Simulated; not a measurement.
# H4S8, a composed functional: a self-consistent calculation at fixed positions

Program: an electronic-structure code (development build), plane waves with its own PAW datasets. The cell is a slab in vacuum. It was generated, and needn't be a real material.

## Input

Lengths are in Å, energies in eV and positions fractional. Keys for the starting density, mixing and convergence are left out.

```yaml
crystal:
  lattice:
    - [5.198576, 0.0, 0.0]
    - [2.614114, 11.955918, 0.0]
    - [0.0, 0.0, 19.96536199]
  atoms:
    - { symbol: H, position: [0.584142, 0.271764, 0.4707258] }
    - { symbol: H, position: [0.121282, 0.281194, 0.54674453] }
    - { symbol: H, position: [0.678029, 0.781091, 0.57426267] }
    - { symbol: H, position: [0.203916, 0.771736, 0.49986566] }
    - { symbol: S, position: [0.429199, 0.613441, 0.43861037] }
    - { symbol: S, position: [0.894528, 0.657603, 0.51125291] }
    - { symbol: S, position: [0.027827, 0.142991, 0.47709994] }
    - { symbol: S, position: [0.489863, 0.158136, 0.54246791] }
    - { symbol: S, position: [0.805667, 0.886216, 0.49865176] }
    - { symbol: S, position: [0.302155, 0.865292, 0.42573734] }
    - { symbol: S, position: [0.850264, 0.385007, 0.45927297] }
    - { symbol: S, position: [0.388561, 0.397811, 0.53276395] }
kpoints:
  mp_grid: { grid: [4, 2, 1], shift: [0.5, 0.5, 0.0] }
magnetization:
  spin_polarized: false
scf:
  occupations: { method: fermi_dirac, width: 0.0271 }
  lower_state_search: "off"
hamiltonian:
  pseudopotentials: { kind: paw }
  xc:
    exchange: { pbe: { weight: 1.0, kappa: 0.704, mu: 0.157 } }
    correlation: pbe
efield:
  axis: 3
  dipole_correction: true
basis:
  ecutwfc: 420
```

## Result

- Free energy: -7156.5167 eV per cell, -596.3764 eV per atom (its zero depends on the PAW datasets)
- Energy extrapolated to zero smearing: -7156.4951 eV per cell
- Valence electrons: 52
- k-points at the start of the run: 4
- Spin: not polarised

Electrons near each atom are the smooth valence density's integral over a sphere (radii in Å: H 0.66, S 1.32). The spheres may overlap, only waves up to 11 Å⁻¹ are summed, and the values aren't ionic charges.

| Atom | Electrons |
|---|---|
| H 1 | 0.41 |
| H 2 | 0.40 |
| H 3 | 0.43 |
| H 4 | 0.41 |
| S 5 | 4.73 |
| S 6 | 4.76 |
| S 7 | 4.77 |
| S 8 | 4.79 |
| S 9 | 4.75 |
| S 10 | 4.78 |
| S 11 | 4.77 |
| S 12 | 4.80 |

Long-wave Fourier components of the smooth valence density, as its integral over the cell times exp(-iG·r), in electrons:

| h k l | d, Å | Re | Im |
|---|---|---|---|
| 0 0 1 | 19.965 | -49.1 | -3.56 |
| 0 1 0 | 11.956 | -1.55 | 0.10 |
| 0 1 1 | 10.257 | 4.53 | 0.44 |
| 0 1 -1 | 10.257 | -1.50 | 0.10 |
| 0 0 2 | 9.983 | 41.3 | 5.97 |
| 0 1 2 | 7.663 | -6.48 | -1.53 |
| 0 1 -2 | 7.663 | 3.74 | -0.82 |
| 0 0 3 | 6.655 | -30.7 | -6.60 |
| 0 2 0 | 5.978 | -5.33 | 1.73 |
| 0 1 3 | 5.815 | 6.83 | 2.63 |
| 0 1 -3 | 5.815 | -4.68 | 1.59 |
| 0 2 1 | 5.727 | 6.31 | -2.20 |
| 0 2 -1 | 5.727 | 3.83 | -0.75 |
| 0 2 2 | 5.129 | -6.47 | 2.10 |

This state isn't known to be the ground state.
